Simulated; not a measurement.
# Rh4Sr2, a composed functional: a self-consistent calculation at fixed positions

Program: an electronic-structure code (development build), plane waves with its own PAW datasets. The cell is a known structure type with other elements put in, at an estimated volume. It was generated, and needn't be a real material.

## Input

Lengths are in Å, energies in eV and positions fractional. Keys for the starting density, mixing and convergence are left out.

```yaml
crystal:
  lattice:
    - [0.0, 3.872245, 3.872245]
    - [3.872245, 0.0, 3.872245]
    - [3.872245, 3.872245, 0.0]
  atoms:
    - { symbol: Rh, position: [0.625, 0.625, 0.625] }
    - { symbol: Rh, position: [0.125, 0.625, 0.625] }
    - { symbol: Rh, position: [0.625, 0.625, 0.125] }
    - { symbol: Rh, position: [0.625, 0.125, 0.625] }
    - { symbol: Sr, position: [0.0, 0.0, 0.0] }
    - { symbol: Sr, position: [0.25, 0.25, 0.25] }
kpoints:
  mp_grid: { grid: [4, 4, 4], shift: [0.0, 0.0, 0.0] }
magnetization:
  spin_polarized: false
scf:
  occupations: { method: fermi_dirac }
  lower_state_search: "off"
hamiltonian:
  pseudopotentials: { kind: paw }
  xc: { exchange: { b88: 0.62, rpw86: 0.38 }, correlation: lyp }
basis:
  ecutwfc: 420
```

## Result

- Free energy: -32843.2000 eV per cell, -5473.8667 eV per atom (its zero depends on the PAW datasets)
- Energy extrapolated to zero smearing: -32843.0908 eV per cell
- Valence electrons: 88
- k-points at the start of the run: 8
- Spin: not polarised

Electrons near each atom are the smooth valence density's integral over a sphere (radii in Å: Rh 1.40, Sr 1.40). The spheres may overlap, only waves up to 11 Å⁻¹ are summed, and the values aren't ionic charges.

| Atom | Electrons |
|---|---|
| Rh 1 | 16.27 |
| Rh 2 | 16.27 |
| Rh 3 | 16.27 |
| Rh 4 | 16.27 |
| Sr 5 | 8.21 |
| Sr 6 | 8.21 |

Long-wave Fourier components of the smooth valence density, as its integral over the cell times exp(-iG·r), in electrons:

| h k l | d, Å | Re | Im |
|---|---|---|---|
| 0 0 1 | 4.471 | -12.6 | 12.6 |
| 0 1 0 | 4.471 | -12.6 | 12.6 |
| 1 0 0 | 4.471 | -12.6 | 12.6 |
| 1 1 1 | 4.471 | -12.6 | -12.6 |
| 0 1 -1 | 2.738 | 8.06 | 0.00 |
| 1 0 -1 | 2.738 | 8.06 | 0.00 |
| 1 1 2 | 2.738 | 8.06 | 0.00 |
| 1 2 1 | 2.738 | 8.06 | 0.00 |
| 1 -1 0 | 2.738 | 8.06 | 0.00 |
| 2 1 1 | 2.738 | 8.06 | 0.00 |
| 0 1 2 | 2.335 | 15.0 | 15.0 |
| 0 2 1 | 2.335 | 15.0 | 15.0 |
| 1 0 2 | 2.335 | 15.0 | 15.0 |
| 1 1 -1 | 2.335 | 15.0 | -15.0 |

This state isn't known to be the ground state.
